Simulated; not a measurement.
# As2Li2O6, r2SCAN: a self-consistent calculation at fixed positions

Program: an electronic-structure code (development build), plane waves with its own PAW datasets. The cell is a known structure type with other elements put in, at an estimated volume, with no exact symmetry. It was generated, and needn't be a real material.

## Input

Lengths are in Å, energies in eV and positions fractional. Keys for the starting density, mixing and convergence are left out.

```yaml
crystal:
  lattice:
    - [2.37824726, 4.10433149, -0.01761588]
    - [-2.35493396, 4.09087138, -0.00979064]
    - [-0.01547998, -2.74732324, 4.67131073]
  atoms:
    - { symbol: As, position: [0.323872, 0.341542, 0.004771] }
    - { symbol: As, position: [0.674592, 0.650665, 0.983327] }
    - { symbol: Li, position: [0.122029, 0.13149, 0.407895] }
    - { symbol: Li, position: [0.878387, 0.852733, 0.573127] }
    - { symbol: O, position: [0.277836, 0.561666, 0.788853] }
    - { symbol: O, position: [0.920677, 0.296777, 0.766711] }
    - { symbol: O, position: [0.530858, 0.947908, 0.766009] }
    - { symbol: O, position: [0.721172, 0.420432, 0.217216] }
    - { symbol: O, position: [0.080519, 0.69319, 0.210737] }
    - { symbol: O, position: [0.444644, 0.070366, 0.210117] }
kpoints:
  mp_grid: { grid: [5, 5, 4], shift: [0.5, 0.0, 0.5] }
magnetization:
  spin_polarized: false
scf:
  occupations: { method: fermi_dirac }
  lower_state_search: "off"
hamiltonian:
  pseudopotentials: { kind: paw }
  xc: r2scan
basis:
  ecutwfc: 500
```

## Result

- Free energy: -13551.8506 eV per cell, -1355.1851 eV per atom (its zero depends on the PAW datasets)
- Energy extrapolated to zero smearing: -13551.8506 eV per cell
- Valence electrons: 72
- k-points at the start of the run: 50
- Spin: not polarised

Electrons near each atom are the smooth valence density's integral over a sphere (radii in Å: As 1.40, Li 1.40, O 0.95). The spheres may overlap, only waves up to 11 Å⁻¹ are summed, and the values aren't ionic charges.

| Atom | Electrons |
|---|---|
| As 1 | 17.03 |
| As 2 | 16.17 |
| Li 3 | 3.64 |
| Li 4 | 3.42 |
| O 5 | 5.90 |
| O 6 | 5.92 |
| O 7 | 5.84 |
| O 8 | 5.84 |
| O 9 | 5.95 |
| O 10 | 5.87 |

Long-wave Fourier components of the smooth valence density, as the integral over the cell of the density times exp(-iG·r), in electrons:

| h k l | d, Å | Re | Im |
|---|---|---|---|
| 0 0 1 | 4.662 | 26.2 | 0.90 |
| 1 1 -1 | 3.939 | -12.8 | 1.41 |
| 1 0 0 | 3.936 | -9.80 | -0.84 |
| 0 1 0 | 3.924 | -13.0 | -1.36 |
| 1 0 -1 | 3.552 | -12.2 | -0.33 |
| 0 1 -1 | 3.530 | -13.9 | -0.01 |
| 1 1 0 | 3.525 | -12.8 | -0.14 |
| 1 1 -2 | 2.669 | -12.1 | 0.07 |
| 0 1 1 | 2.657 | -14.0 | -0.53 |
| 1 0 1 | 2.655 | -11.1 | -1.44 |
| 2 1 -1 | 2.372 | 10.9 | -0.19 |
| 1 -1 0 | 2.367 | 6.33 | -1.00 |
| 1 2 -1 | 2.360 | 10.1 | 0.26 |
| 0 0 2 | 2.331 | -2.28 | -0.33 |

This state isn't known to be the ground state.
